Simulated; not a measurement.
# Br8PdGa2, PBE: a self-consistent calculation at fixed positions

Program: an electronic-structure code (development build), plane waves with its own PAW datasets. The cell is strained, with displaced atoms. It was generated, and needn't be a real material.

## Input

Lengths are in Å, energies in eV and positions fractional. Keys for the starting density, mixing and convergence are left out.

```yaml
crystal:
  lattice:
    - [6.254355, 3.94603, -0.028517]
    - [6.279196, -3.985001, -0.026433]
    - [0.58746, 0.000127, -7.128546]
  atoms:
    - { symbol: Br, position: [0.327666, 0.901767, 0.849296] }
    - { symbol: Br, position: [0.088776, 0.681296, 0.155216] }
    - { symbol: Br, position: [0.67738, 0.085596, 0.144974] }
    - { symbol: Br, position: [0.904759, 0.330964, 0.850687] }
    - { symbol: Br, position: [0.400054, 0.379809, 0.701457] }
    - { symbol: Br, position: [0.61743, 0.603154, 0.298556] }
    - { symbol: Pd, position: [0.998515, 0.005992, 0.996291] }
    - { symbol: Br, position: [0.153735, 0.17285, 0.366202] }
    - { symbol: Br, position: [0.832441, 0.834018, 0.633958] }
    - { symbol: Ga, position: [0.217278, 0.208339, 0.663131] }
    - { symbol: Ga, position: [0.794842, 0.790152, 0.336039] }
kpoints:
  mp_grid: { grid: [3, 3, 3], shift: [0.0, 0.5, 0.0] }
magnetization:
  spin_polarized: false
scf:
  occupations: { method: fermi_dirac }
  lower_state_search: "off"
hamiltonian:
  pseudopotentials: { kind: paw }
  xc: pbe
basis:
  ecutwfc: 420
```

## Result

- Free energy: -36811.5975 eV per cell, -3346.5089 eV per atom (its zero depends on the PAW datasets)
- Energy extrapolated to zero smearing: -36811.5972 eV per cell
- Valence electrons: 100
- k-points at the start of the run: 14
- Spin: not polarised

Electrons near each atom are the smooth valence density's integral over a sphere (radii in Å: Br 1.40, Pd 1.40, Ga 1.40). The spheres may overlap, only waves up to 11 Å⁻¹ are summed, and the values aren't ionic charges.

| Atom | Electrons |
|---|---|
| Br 1 | 6.14 |
| Br 2 | 6.18 |
| Br 3 | 6.18 |
| Br 4 | 6.15 |
| Br 5 | 6.11 |
| Br 6 | 6.09 |
| Pd 7 | 17.44 |
| Br 8 | 6.11 |
| Br 9 | 6.14 |
| Ga 10 | 12.30 |
| Ga 11 | 12.42 |

Long-wave Fourier components of the smooth valence density, as its integral over the cell times exp(-iG·r), in electrons:

| h k l | d, Å | Re | Im |
|---|---|---|---|
| 0 0 1 | 7.126 | 6.46 | 0.34 |
| 0 1 0 | 6.714 | 23.4 | -0.60 |
| 1 0 0 | 6.676 | 23.5 | 1.00 |
| 1 1 0 | 6.243 | -5.22 | 0.07 |
| 0 1 1 | 5.003 | 34.5 | 0.35 |
| 1 0 1 | 4.989 | 33.9 | -0.93 |
| 1 1 1 | 4.911 | 37.4 | -0.66 |
| 0 1 -1 | 4.778 | -7.04 | -0.86 |
| 1 0 -1 | 4.762 | -7.32 | 1.60 |
| 1 1 -1 | 4.507 | 19.1 | -0.63 |
| 1 -1 0 | 3.966 | 36.5 | -0.61 |
| 1 2 0 | 3.695 | -6.45 | 0.44 |
| 2 1 0 | 3.676 | -6.26 | -0.06 |
| 0 0 2 | 3.563 | -7.46 | 0.56 |

This state isn't known to be the ground state.
